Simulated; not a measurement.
# Ta2O6AgCu, a composed functional: a self-consistent calculation at fixed positions

Program: an electronic-structure code (development build), plane waves with its own PAW datasets. The cell is a crystal's, with a point defect. It was generated, and needn't be a real material.

## Input

Lengths are in Å, energies in eV and positions fractional. Keys for the starting density, mixing and convergence are left out.

```yaml
crystal:
  lattice:
    - [5.387461, -0.014447, -0.013463]
    - [-2.706242, 4.76054, 0.137803]
    - [-0.002793, -3.043703, 4.415644]
  atoms:
    - { symbol: Ta, position: [0.031611, 0.024445, 0.024254] }
    - { symbol: Ta, position: [0.503562, 0.000287, 0.509639] }
    - { symbol: O, position: [0.781867, 0.492821, 0.714394] }
    - { symbol: O, position: [0.263748, 0.073055, 0.77441] }
    - { symbol: O, position: [0.703546, 0.953638, 0.745752] }
    - { symbol: O, position: [0.747494, 0.941716, 0.219592] }
    - { symbol: O, position: [0.197312, 0.519167, 0.26277] }
    - { symbol: O, position: [0.330506, 0.072184, 0.245764] }
    - { symbol: Ag, position: [0.248933, 0.491661, 0.725843] }
    - { symbol: Cu, position: [0.747707, 0.484344, 0.239365] }
kpoints:
  mp_grid: { grid: [4, 5, 4], shift: [0.0, 0.5, 0.5] }
magnetization:
  spin_polarized: false
scf:
  occupations: { method: methfessel_paxton, width: 0.0101 }
  lower_state_search: "off"
hamiltonian:
  pseudopotentials: { kind: paw }
  xc: { exchange: b88, correlation: none }
basis:
  ecutwfc: 420
```

## Result

- Free energy: -37202.6001 eV per cell, -3720.2600 eV per atom (its zero depends on the PAW datasets)
- Energy extrapolated to zero smearing: -37202.6001 eV per cell
- Valence electrons: 100
- k-points at the start of the run: 40
- Spin: not polarised

Electrons near each atom are the smooth valence density's integral over a sphere (radii in Å: Ta 1.40, O 0.95, Ag 1.40, Cu 1.40). The spheres may overlap, only waves up to 11 Å⁻¹ are summed, and the values aren't ionic charges.

| Atom | Electrons |
|---|---|
| Ta 1 | 12.33 |
| Ta 2 | 12.13 |
| O 3 | 5.74 |
| O 4 | 5.90 |
| O 5 | 5.85 |
| O 6 | 5.85 |
| O 7 | 5.79 |
| O 8 | 5.90 |
| Ag 9 | 17.90 |
| Cu 10 | 18.06 |

Long-wave Fourier components of the smooth valence density, as its integral over the cell times exp(-iG·r), in electrons:

| h k l | d, Å | Re | Im |
|---|---|---|---|
| 0 0 1 | 4.498 | -1.12 | -2.03 |
| 1 -1 0 | 4.479 | -0.82 | -1.54 |
| 1 0 0 | 4.450 | -2.16 | 0.19 |
| 0 1 -1 | 4.403 | 4.13 | -1.98 |
| 0 1 0 | 3.988 | -5.64 | -4.49 |
| 1 0 -1 | 3.802 | -5.81 | 2.12 |
| 1 -1 1 | 3.799 | -4.92 | -1.52 |
| 1 -1 -1 | 2.782 | 31.0 | -4.22 |
| 1 0 1 | 2.766 | 29.1 | -0.18 |
| 1 -2 1 | 2.735 | 28.3 | -3.57 |
| 1 1 -1 | 2.723 | 26.9 | -1.50 |
| 2 -1 0 | 2.694 | 27.8 | -0.69 |
| 0 1 -2 | 2.681 | 28.1 | -1.54 |
| 0 1 1 | 2.404 | 3.02 | 1.49 |

This state isn't known to be the ground state.
